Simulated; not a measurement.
# Tb6O9, PBE: a self-consistent calculation at fixed positions

Program: an electronic-structure code (development build), plane waves with its own PAW datasets. The cell is disordered. It was generated, and needn't be a real material.

## Input

Lengths are in Å, energies in eV and positions fractional. Keys for the starting density, mixing and convergence are left out.

```yaml
crystal:
  lattice:
    - [7.229539, 0.656128, -0.485026]
    - [0.220051, 5.300836, -0.179896]
    - [-0.796742, -0.750448, 6.28396]
  atoms:
    - { symbol: Tb, position: [0.771034, 0.698097, 0.239645] }
    - { symbol: Tb, position: [0.179313, 0.056807, 0.869197] }
    - { symbol: Tb, position: [0.26626, 0.660663, 0.219977] }
    - { symbol: Tb, position: [0.48349, 0.160717, 0.421282] }
    - { symbol: Tb, position: [0.615603, 0.175635, 0.961847] }
    - { symbol: Tb, position: [0.835788, 0.459462, 0.687419] }
    - { symbol: O, position: [0.43654, 0.879978, 0.673892] }
    - { symbol: O, position: [0.082214, 0.899191, 0.485214] }
    - { symbol: O, position: [0.072616, 0.548574, 0.461479] }
    - { symbol: O, position: [0.470208, 0.793524, 0.999634] }
    - { symbol: O, position: [0.480894, 0.561149, 0.675089] }
    - { symbol: O, position: [0.999736, 0.411834, 0.058321] }
    - { symbol: O, position: [0.729106, 0.910652, 0.650633] }
    - { symbol: O, position: [0.862488, 0.136334, 0.285205] }
    - { symbol: O, position: [0.964003, 0.794539, 0.971842] }
kpoints:
  mp_grid: { grid: [3, 4, 3], shift: [0.0, 0.5, 0.5] }
magnetization:
  spin_polarized: false
scf:
  occupations: { method: fermi_dirac }
  lower_state_search: "off"
hamiltonian:
  pseudopotentials: { kind: paw }
  xc: pbe
basis:
  ecutwfc: 420
```

## Result

- Free energy: -64739.7555 eV per cell, -4315.9837 eV per atom (its zero depends on the PAW datasets)
- Energy extrapolated to zero smearing: -64737.5135 eV per cell
- Valence electrons: 168
- k-points at the start of the run: 18
- Spin: not polarised

Electrons near each atom are the smooth valence density's integral over a sphere (radii in Å: Tb 1.40, O 0.95). The spheres may overlap, only waves up to 11 Å⁻¹ are summed, and the values aren't ionic charges.

| Atom | Electrons |
|---|---|
| Tb 1 | 16.87 |
| Tb 2 | 16.87 |
| Tb 3 | 16.88 |
| Tb 4 | 16.95 |
| Tb 5 | 16.91 |
| Tb 6 | 16.85 |
| O 7 | 5.50 |
| O 8 | 5.40 |
| O 9 | 5.43 |
| O 10 | 5.55 |
| O 11 | 5.46 |
| O 12 | 5.53 |
| O 13 | 5.52 |
| O 14 | 5.43 |
| O 15 | 5.52 |

Long-wave Fourier components of the smooth valence density, as its integral over the cell times exp(-iG·r), in electrons:

| h k l | d, Å | Re | Im |
|---|---|---|---|
| 1 0 0 | 7.088 | -5.10 | 10.8 |
| 0 0 1 | 6.194 | 6.29 | -3.12 |
| 0 1 0 | 5.214 | 6.37 | 8.64 |
| 1 0 -1 | 5.156 | 7.57 | -3.06 |
| 1 1 0 | 4.429 | -7.70 | 0.28 |
| 1 0 1 | 4.290 | -0.30 | -2.70 |
| 0 1 -1 | 4.279 | -8.67 | -10.1 |
| 1 1 -1 | 4.068 | -20.6 | -6.65 |
| 1 -1 0 | 4.003 | -23.7 | -21.7 |
| 0 1 1 | 3.750 | 24.2 | 7.57 |
| 2 0 0 | 3.544 | -3.36 | 1.39 |
| 1 -1 -1 | 3.364 | -11.4 | 3.11 |
| 1 -1 1 | 3.360 | 11.7 | 6.26 |
| 2 0 -1 | 3.353 | -15.1 | -24.9 |

This state isn't known to be the ground state.
